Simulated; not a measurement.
# Cs4Cl12Fe4H, r2SCAN: a self-consistent calculation at fixed positions

Program: an electronic-structure code (development build), plane waves with its own PAW datasets. The cell is a crystal's, with a point defect. It was generated, and needn't be a real material.

## Input

Lengths are in Å, energies in eV and positions fractional. Keys for the starting density, mixing and convergence are left out.

```yaml
crystal:
  lattice:
    - [3.790343, 6.428784, 0.039411]
    - [-3.597418, 6.317399, 0.068686]
    - [-0.048805, 0.104046, 12.255365]
  atoms:
    - { symbol: Cs, position: [0.328567, 0.332293, 0.375751] }
    - { symbol: Cs, position: [0.339036, 0.331387, 0.876067] }
    - { symbol: Cs, position: [0.666406, 0.66976, 0.125687] }
    - { symbol: Cs, position: [0.67416, 0.660242, 0.625715] }
    - { symbol: Cl, position: [0.156474, 0.158413, 0.126093] }
    - { symbol: Cl, position: [0.159707, 0.156459, 0.624763] }
    - { symbol: Cl, position: [0.838454, 0.312954, 0.375698] }
    - { symbol: Cl, position: [0.841253, 0.318333, 0.876733] }
    - { symbol: Cl, position: [0.683422, 0.155737, 0.123933] }
    - { symbol: Cl, position: [0.68305, 0.158529, 0.626378] }
    - { symbol: Cl, position: [0.851067, 0.841952, 0.37146] }
    - { symbol: Cl, position: [0.840129, 0.849652, 0.87442] }
    - { symbol: Cl, position: [0.155226, 0.679809, 0.124465] }
    - { symbol: Cl, position: [0.156644, 0.683755, 0.622189] }
    - { symbol: Cl, position: [0.311872, 0.847396, 0.375905] }
    - { symbol: Cl, position: [0.31569, 0.842689, 0.875103] }
    - { symbol: Fe, position: [0.994248, 0.00327, 0.999879] }
    - { symbol: Fe, position: [0.005022, 0.994542, 0.499566] }
    - { symbol: Fe, position: [0.997872, 0.002556, 0.246703] }
    - { symbol: Fe, position: [0.002926, 0.996595, 0.750067] }
    - { symbol: H, position: [0.820207, 0.577771, 0.384935] }
kpoints:
  mp_grid: { grid: [3, 3, 2], shift: [0.5, 0.0, 0.5] }
magnetization:
  spin_polarized: false
scf:
  occupations: { method: fermi_dirac, width: 0.1387 }
  lower_state_search: "off"
hamiltonian:
  pseudopotentials: { kind: paw }
  xc: r2scan
basis:
  ecutwfc: 500
```

## Result

- Free energy: -53727.8945 eV per cell, -2558.4712 eV per atom (its zero depends on the PAW datasets)
- Energy extrapolated to zero smearing: -53727.7258 eV per cell
- Valence electrons: 185
- k-points at the start of the run: 9
- Spin: not polarised

Electrons near each atom are the smooth valence density's integral over a sphere (radii in Å: Cs 1.40, Cl 1.28, Fe 1.40, H 0.66). The spheres may overlap, only waves up to 11 Å⁻¹ are summed, and the values aren't ionic charges.

| Atom | Electrons |
|---|---|
| Cs 1 | 6.66 |
| Cs 2 | 6.66 |
| Cs 3 | 6.66 |
| Cs 4 | 6.66 |
| Cl 5 | 6.21 |
| Cl 6 | 6.20 |
| Cl 7 | 6.19 |
| Cl 8 | 6.20 |
| Cl 9 | 6.21 |
| Cl 10 | 6.20 |
| Cl 11 | 6.20 |
| Cl 12 | 6.21 |
| Cl 13 | 6.20 |
| Cl 14 | 6.21 |
| Cl 15 | 6.21 |
| Cl 16 | 6.20 |
| Fe 17 | 15.13 |
| Fe 18 | 15.18 |
| Fe 19 | 15.19 |
| Fe 20 | 15.12 |
| H 21 | 0.49 |

Long-wave Fourier components of the smooth valence density, as its integral over the cell times exp(-iG·r), in electrons:

| h k l | d, Å | Re | Im |
|---|---|---|---|
| 0 0 1 | 12.254 | -0.26 | -0.74 |
| 1 0 0 | 6.475 | 62.5 | 0.76 |
| 1 1 0 | 6.370 | 60.9 | 0.31 |
| 0 1 0 | 6.307 | 61.1 | 0.26 |
| 0 0 2 | 6.127 | 0.27 | 0.21 |
| 1 0 1 | 5.728 | -0.05 | 0.13 |
| 1 0 -1 | 5.721 | -1.03 | 1.79 |
| 1 1 1 | 5.692 | 0.36 | 1.42 |
| 0 1 1 | 5.644 | 0.96 | -0.79 |
| 1 1 -1 | 5.613 | 0.85 | 0.16 |
| 0 1 -1 | 5.572 | 1.00 | -1.33 |
| 1 1 2 | 4.454 | -1.57 | -0.03 |
| 1 0 2 | 4.454 | 2.08 | -0.56 |
| 1 0 -2 | 4.447 | -2.03 | 0.03 |

This state isn't known to be the ground state.
